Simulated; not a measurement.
# O8Co4V2, PBE +U: a self-consistent calculation at fixed positions

Program: an electronic-structure code (development build), plane waves with its own PAW datasets. The cell is a known structure type with other elements put in, at an estimated volume. It was generated, and needn't be a real material.

## Input

Lengths are in Å, energies in eV and positions fractional. Keys for the starting density, mixing and convergence are left out.

```yaml
crystal:
  lattice:
    - [0.0, 4.29176827, 4.29176827]
    - [4.29176827, 0.0, 4.29176827]
    - [4.29176827, 4.29176827, 0.0]
  atoms:
    - { symbol: O, position: [0.2639, 0.2639, 0.2639] }
    - { symbol: O, position: [0.2917, 0.7361, 0.7361] }
    - { symbol: O, position: [0.2639, 0.2639, 0.7083] }
    - { symbol: O, position: [0.7361, 0.2917, 0.7361] }
    - { symbol: O, position: [0.7083, 0.2639, 0.2639] }
    - { symbol: O, position: [0.7361, 0.7361, 0.7361] }
    - { symbol: O, position: [0.2639, 0.7083, 0.2639] }
    - { symbol: O, position: [0.7361, 0.7361, 0.2917] }
    - { symbol: Co, position: [0.5, 0.5, 0.5] }
    - { symbol: Co, position: [0.0, 0.5, 0.5] }
    - { symbol: Co, position: [0.5, 0.5, 0.0] }
    - { symbol: Co, position: [0.5, 0.0, 0.5] }
    - { symbol: V, position: [0.125, 0.125, 0.125] }
    - { symbol: V, position: [0.875, 0.875, 0.875] }
kpoints:
  mp_grid: { grid: [4, 4, 4], shift: [0.0, 0.0, 0.0] }
magnetization:
  spin_polarized: true
scf:
  occupations: { method: fermi_dirac }
hamiltonian:
  pseudopotentials: { kind: paw }
  xc: pbe
  hubbard:
    projectors: all-electron-ortho-atomic
    sites:
      - { species: Co, l: d, u: 6.37, j: 0.82 }
      - { species: V, l: d, u: 4.97, j: 0.43 }
basis:
  ecutwfc: 420
```

## Result

- Free energy: -30854.4850 eV per cell, -2203.8918 eV per atom (its zero depends on the PAW datasets)
- Energy extrapolated to zero smearing: -30854.4008 eV per cell
- Valence electrons: 142
- k-points at the start of the run: 36 (the crystal's symmetry wasn't imposed)
- Spin: collinear
- Total spin moment of the cell: about 14.0 μB

Electrons near each atom are the smooth valence density's integral over a sphere (radii in Å: O 0.95, Co 1.39, V 1.40). The spheres may overlap, only waves up to 11 Å⁻¹ are summed, and the values aren't ionic charges. The spin moments are the program's own, from other spheres that don't overlap.

| Atom | Electrons | Spin moment, μB |
|---|---|---|
| O 1 | 5.70 | -0.11 |
| O 2 | 5.70 | -0.10 |
| O 3 | 5.70 | -0.11 |
| O 4 | 5.70 | -0.12 |
| O 5 | 5.70 | -0.10 |
| O 6 | 5.70 | -0.11 |
| O 7 | 5.70 | -0.12 |
| O 8 | 5.70 | -0.11 |
| Co 9 | 16.81 | 2.44 |
| Co 10 | 16.81 | 2.43 |
| Co 11 | 16.81 | 2.44 |
| Co 12 | 16.81 | 2.44 |
| V 13 | 12.04 | 1.70 |
| V 14 | 12.04 | 1.70 |

Long-wave Fourier components of the smooth valence density, as its integral over the cell times exp(-iG·r), in electrons:

| h k l | d, Å | Re | Im |
|---|---|---|---|
| 0 0 1 | 4.956 | -20.5 | 0.00 |
| 0 1 0 | 4.956 | -20.5 | 0.00 |
| 1 0 0 | 4.956 | -20.5 | 0.00 |
| 1 1 1 | 4.956 | 20.5 | 0.00 |
| 0 1 -1 | 3.035 | 17.6 | 0.00 |
| 1 0 -1 | 3.035 | 17.6 | 0.00 |
| 1 1 2 | 3.035 | -17.5 | 0.00 |
| 1 2 1 | 3.035 | -17.6 | 0.00 |
| 1 -1 0 | 3.035 | 17.5 | 0.00 |
| 2 1 1 | 3.035 | -17.6 | 0.00 |
| 0 1 2 | 2.588 | -31.9 | 0.00 |
| 0 2 1 | 2.588 | -32.0 | 0.00 |
| 1 0 2 | 2.588 | -32.0 | 0.00 |
| 1 1 -1 | 2.588 | 32.0 | 0.00 |

This state isn't known to be the ground state.
